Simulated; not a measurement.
# Ca2Au4Ge4, r2SCAN: a self-consistent calculation at fixed positions

Program: an electronic-structure code (development build), plane waves with its own PAW datasets. The cell is strained, with displaced atoms. It was generated, and needn't be a real material.

## Input

Lengths are in Å, energies in eV and positions fractional. Keys for the starting density, mixing and convergence are left out.

```yaml
crystal:
  lattice:
    - [-2.315653, 2.147094, 5.09436]
    - [4.592055, -0.049011, 0.004226]
    - [2.217631, 6.333397, -5.09009]
  atoms:
    - { symbol: Ca, position: [0.966699, 0.002422, 0.027818] }
    - { symbol: Ca, position: [0.535748, 0.039756, 0.492564] }
    - { symbol: Au, position: [0.130354, 0.253066, 0.644073] }
    - { symbol: Au, position: [0.635491, 0.201909, 0.191852] }
    - { symbol: Au, position: [0.344567, 0.726921, 0.904275] }
    - { symbol: Au, position: [0.858311, 0.715853, 0.361626] }
    - { symbol: Ge, position: [0.06175, 0.407365, 0.316559] }
    - { symbol: Ge, position: [0.635042, 0.42212, 0.797205] }
    - { symbol: Ge, position: [0.418756, 0.611969, 0.154151] }
    - { symbol: Ge, position: [0.913064, 0.576192, 0.687735] }
kpoints:
  mp_grid: { grid: [4, 4, 3], shift: [0.0, 0.5, 0.0] }
magnetization:
  spin_polarized: false
scf:
  occupations: { method: cold, width: 0.1342 }
  lower_state_search: "off"
hamiltonian:
  pseudopotentials: { kind: paw }
  xc: r2scan
basis:
  ecutwfc: 500
```

## Result

- Free energy: -73508.0287 eV per cell, -7350.8029 eV per atom (its zero depends on the PAW datasets)
- Energy extrapolated to zero smearing: -73508.0277 eV per cell
- Valence electrons: 152
- k-points at the start of the run: 24
- Spin: not polarised

Electrons near each atom are the smooth valence density's integral over a sphere (radii in Å: Ca 1.40, Au 1.40, Ge 1.40). The spheres may overlap, only waves up to 11 Å⁻¹ are summed, and the values aren't ionic charges.

| Atom | Electrons |
|---|---|
| Ca 1 | 8.43 |
| Ca 2 | 8.45 |
| Au 3 | 17.96 |
| Au 4 | 18.21 |
| Au 5 | 18.38 |
| Au 6 | 18.15 |
| Ge 7 | 13.37 |
| Ge 8 | 13.36 |
| Ge 9 | 14.15 |
| Ge 10 | 13.65 |

Long-wave Fourier components of the smooth valence density, as its integral over the cell times exp(-iG·r), in electrons:

| h k l | d, Å | Re | Im |
|---|---|---|---|
| 0 0 1 | 7.826 | -0.62 | -6.13 |
| 1 0 0 | 5.304 | 4.52 | 7.84 |
| 1 0 -1 | 5.095 | -40.0 | -13.8 |
| 0 1 0 | 4.189 | -25.5 | -0.78 |
| 1 -1 -1 | 4.183 | -13.7 | 5.02 |
| 1 -1 0 | 3.995 | -10.2 | 3.24 |
| 0 1 1 | 3.927 | 3.59 | 3.63 |
| 1 0 1 | 3.916 | -12.0 | -3.30 |
| 0 0 2 | 3.913 | -26.4 | -1.38 |
| 1 0 -2 | 3.672 | 0.90 | -15.6 |
| 0 1 -1 | 3.497 | 0.14 | 17.6 |
| 1 -1 -2 | 3.444 | -4.03 | 20.7 |
| 1 -1 1 | 3.150 | 5.69 | 15.1 |
| 0 1 2 | 3.081 | 3.40 | 8.70 |

This state isn't known to be the ground state.
